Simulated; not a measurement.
# B2LaIr2, r2SCAN: a self-consistent calculation at fixed positions

Program: an electronic-structure code (development build), plane waves with its own PAW datasets. The cell is a known structure type with other elements put in, then strained and with its atoms displaced. It was generated, and needn't be a real material.

## Input

Lengths are in Å, energies in eV and positions fractional. Keys for the starting density, mixing and convergence are left out.

```yaml
crystal:
  lattice:
    - [-0.104392, 3.848679, 0.033797]
    - [3.848311, -0.104392, 0.09628]
    - [1.754055, 1.830756, -4.673385]
  atoms:
    - { symbol: B, position: [0.420302, 0.398585, 0.256627] }
    - { symbol: B, position: [0.628748, 0.596886, 0.766603] }
    - { symbol: La, position: [0.029579, 0.975231, 0.997228] }
    - { symbol: Ir, position: [0.751173, 0.237935, 0.515923] }
    - { symbol: Ir, position: [0.213234, 0.742423, 0.511116] }
kpoints:
  mp_grid: { grid: [5, 5, 4], shift: [0.5, 0.5, 0.5] }
magnetization:
  spin_polarized: false
scf:
  occupations: { method: cold, width: 0.1228 }
  lower_state_search: "off"
hamiltonian:
  pseudopotentials: { kind: paw }
  xc: r2scan
basis:
  ecutwfc: 500
```

## Result

- Free energy: -30477.3999 eV per cell, -6095.4800 eV per atom (its zero depends on the PAW datasets)
- Energy extrapolated to zero smearing: -30477.4002 eV per cell
- Valence electrons: 51
- k-points at the start of the run: 50
- Spin: not polarised

Electrons near each atom are the smooth valence density's integral over a sphere (radii in Å: B 1.15, La 1.40, Ir 1.40). The spheres may overlap, only waves up to 11 Å⁻¹ are summed, and the values aren't ionic charges.

| Atom | Electrons |
|---|---|
| B 1 | 2.85 |
| B 2 | 2.90 |
| La 3 | 8.42 |
| Ir 4 | 16.42 |
| Ir 5 | 16.42 |

Long-wave Fourier components of the smooth valence density, as its integral over the cell times exp(-iG·r), in electrons:

| h k l | d, Å | Re | Im |
|---|---|---|---|
| 0 0 1 | 4.733 | -19.9 | 2.43 |
| 0 1 0 | 3.623 | 2.77 | 0.83 |
| 1 0 0 | 3.586 | 5.22 | -0.26 |
| 1 0 1 | 3.538 | -0.06 | -0.48 |
| 0 1 1 | 3.498 | 3.03 | 1.02 |
| 1 -1 0 | 2.795 | -12.6 | -2.57 |
| 1 1 1 | 2.645 | -12.0 | -2.07 |
| 0 1 -1 | 2.501 | 3.30 | 0.41 |
| 1 0 -1 | 2.463 | 2.00 | -0.92 |
| 1 -1 1 | 2.431 | 18.0 | -1.36 |
| 1 0 2 | 2.416 | 6.02 | -0.89 |
| 1 -1 -1 | 2.383 | 17.2 | 1.21 |
| 0 1 2 | 2.380 | 3.38 | 0.30 |
| 0 0 2 | 2.367 | 15.3 | -2.19 |

This state isn't known to be the ground state.
